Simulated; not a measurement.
# COH2, a composed functional: a self-consistent calculation at fixed positions

Program: an electronic-structure code (development build), plane waves with its own PAW datasets. The system is an isolated atom, molecule or cluster in a periodic box.

## Input

Lengths are in Å, energies in eV and positions fractional. Keys for the starting density, mixing and convergence are left out.

```yaml
crystal:
  lattice:
    - [8.355915, 0.0, 0.0]
    - [0.0, 9.211017, 0.0]
    - [0.0, 0.0, 9.077143]
  atoms:
    - { symbol: C, position: [0.501133761, 0.490448149, 0.503299473] }
    - { symbol: O, position: [0.557536953, 0.401387122, 0.407306945] }
    - { symbol: H, position: [0.442463047, 0.452721402, 0.592693055] }
    - { symbol: H, position: [0.517848969, 0.598612878, 0.49357528] }
kpoints:
  mp_grid: { grid: [1, 1, 1], shift: [0.0, 0.0, 0.0] }
magnetization:
  spin_polarized: false
scf:
  occupations: { method: fermi_dirac }
  lower_state_search: "off"
hamiltonian:
  pseudopotentials: { kind: paw }
  xc: { exchange: r2scan, correlation: pbe }
basis:
  ecutwfc: 500
```

## Result

- Free energy: -850.3849 eV per cell, -212.5962 eV per atom (its zero depends on the PAW datasets)
- Energy extrapolated to zero smearing: -850.3849 eV per cell
- Valence electrons: 12
- k-points at the start of the run: 1
- Spin: not polarised

Electrons near each atom are the smooth valence density's integral over a sphere (radii in Å: C 1.06, O 0.95, H 0.66). The spheres may overlap, only waves up to 11 Å⁻¹ are summed, and the values aren't ionic charges.

| Atom | Electrons |
|---|---|
| C 1 | 4.91 |
| O 2 | 5.82 |
| H 3 | 1.00 |
| H 4 | 1.00 |

Long-wave Fourier components of the smooth valence density, as its integral over the cell times exp(-iG·r), in electrons:

| h k l | d, Å | Re | Im |
|---|---|---|---|
| 0 1 0 | 9.211 | -10.1 | -3.51 |
| 0 0 1 | 9.077 | -10.3 | -2.84 |
| 1 0 0 | 8.356 | -10.9 | 1.96 |
| 0 1 1 | 6.465 | 6.97 | 4.90 |
| 0 1 -1 | 6.465 | 10.4 | 0.62 |
| 1 1 0 | 6.189 | 10.2 | 1.61 |
| 1 -1 0 | 6.189 | 8.13 | -4.60 |
| 1 0 1 | 6.148 | 10.7 | 0.94 |
| 1 0 -1 | 6.148 | 8.04 | -4.10 |
| 1 1 1 | 5.113 | -8.30 | -3.81 |
| 1 1 -1 | 5.113 | -9.24 | 1.32 |
| 1 -1 1 | 5.113 | -9.69 | 2.43 |
| 1 -1 -1 | 5.113 | -4.50 | 4.87 |
| 0 2 0 | 4.606 | 5.65 | 5.13 |

This state isn't known to be the ground state.
